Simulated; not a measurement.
# PbCu6O8, PBE +U: a self-consistent calculation at fixed positions

Program: an electronic-structure code (development build), plane waves with its own PAW datasets. The cell matches entry 9007698 of the Crystallography Open Database, at 1.008 times its volume per atom.

## Input

Lengths are in Å, energies in eV and positions fractional. Keys for the starting density, mixing and convergence are left out.

```yaml
crystal:
  lattice:
    - [0.0, 4.3233759, 4.3233759]
    - [4.3233759, 0.0, 4.3233759]
    - [4.3233759, 4.3233759, 0.0]
  atoms:
    - { symbol: Pb, position: [0.0, 0.0, 0.0], spin: 1.73 }
    - { symbol: Cu, position: [0.5, 0.0, 0.0], spin: 1.73 }
    - { symbol: Cu, position: [0.5, 0.0, 0.5], spin: 1.73 }
    - { symbol: Cu, position: [0.0, 0.5, 0.5], spin: 1.73 }
    - { symbol: Cu, position: [0.0, 0.5, 0.0], spin: 1.73 }
    - { symbol: Cu, position: [0.5, 0.5, 0.0], spin: 1.73 }
    - { symbol: Cu, position: [0.0, 0.0, 0.5], spin: 1.73 }
    - { symbol: O, position: [0.25, 0.25, 0.25], spin: 1.73 }
    - { symbol: O, position: [0.75, 0.75, 0.75], spin: 1.73 }
    - { symbol: O, position: [0.748, 0.252, 0.252], spin: 1.73 }
    - { symbol: O, position: [0.252, 0.748, 0.252], spin: 1.73 }
    - { symbol: O, position: [0.252, 0.748, 0.748], spin: 1.73 }
    - { symbol: O, position: [0.748, 0.252, 0.748], spin: 1.73 }
    - { symbol: O, position: [0.252, 0.252, 0.748], spin: 1.73 }
    - { symbol: O, position: [0.748, 0.748, 0.252], spin: 1.73 }
kpoints:
  mp_grid: { grid: [4, 4, 4], shift: [0.0, 0.0, 0.0] }
magnetization:
  spin_polarized: true
scf:
  occupations: { method: fermi_dirac, width: 0.0933 }
  lower_state_search: "off"
hamiltonian:
  pseudopotentials: { kind: paw }
  xc: pbe
  hubbard:
    projectors: all-electron-ortho-atomic
    sites: [{ species: Cu, l: d, u_eff: 4.91 }]
total_charge: -1
basis:
  ecutwfc: 420
```

## Result

- Free energy: -56165.7962 eV per cell, -3744.3864 eV per atom (its zero depends on the PAW datasets)
- Valence electrons: 177
- Spin: collinear
- Total spin moment of the cell: about 2.6 μB

Electrons near each atom are the smooth valence density's integral over a sphere (radii in Å: Pb 1.40, Cu 1.40, O 0.95). The spheres may overlap, only waves up to 11 Å⁻¹ are summed, and the values aren't ionic charges. The spin moments are the program's own, from other spheres that don't overlap.

| Atom | Electrons | Spin moment, μB |
|---|---|---|
| Pb 1 | 12.38 | 0.00 |
| Cu 2 | 18.65 | 0.23 |
| Cu 3 | 18.65 | 0.23 |
| Cu 4 | 18.65 | 0.23 |
| Cu 5 | 18.65 | 0.23 |
| Cu 6 | 18.65 | 0.23 |
| Cu 7 | 18.65 | 0.23 |
| O 8 | 5.63 | 0.23 |
| O 9 | 5.63 | 0.23 |
| O 10 | 5.64 | 0.12 |
| O 11 | 5.64 | 0.12 |
| O 12 | 5.64 | 0.12 |
| O 13 | 5.64 | 0.12 |
| O 14 | 5.64 | 0.12 |
| O 15 | 5.64 | 0.12 |

Long-wave Fourier components of the smooth valence density, as its integral over the cell times exp(-iG·r), in electrons:

| h k l | d, Å | Re | Im |
|---|---|---|---|
| 0 0 1 | 4.992 | 10.2 | 0.00 |
| 0 1 0 | 4.992 | 10.2 | 0.00 |
| 1 0 0 | 4.992 | 10.2 | 0.00 |
| 1 1 1 | 4.992 | 10.2 | 0.00 |
| 0 1 1 | 4.323 | -22.9 | 0.00 |
| 1 0 1 | 4.323 | -22.9 | 0.00 |
| 1 1 0 | 4.323 | -22.9 | 0.00 |
| 0 1 -1 | 3.057 | -21.7 | 0.00 |
| 1 0 -1 | 3.057 | -21.7 | 0.00 |
| 1 1 2 | 3.057 | -21.7 | 0.00 |
| 1 2 1 | 3.057 | -21.7 | 0.00 |
| 1 -1 0 | 3.057 | -21.7 | 0.00 |
| 2 1 1 | 3.057 | -21.7 | 0.00 |
| 0 1 2 | 2.607 | 6.46 | 0.00 |

This state isn't known to be the ground state.
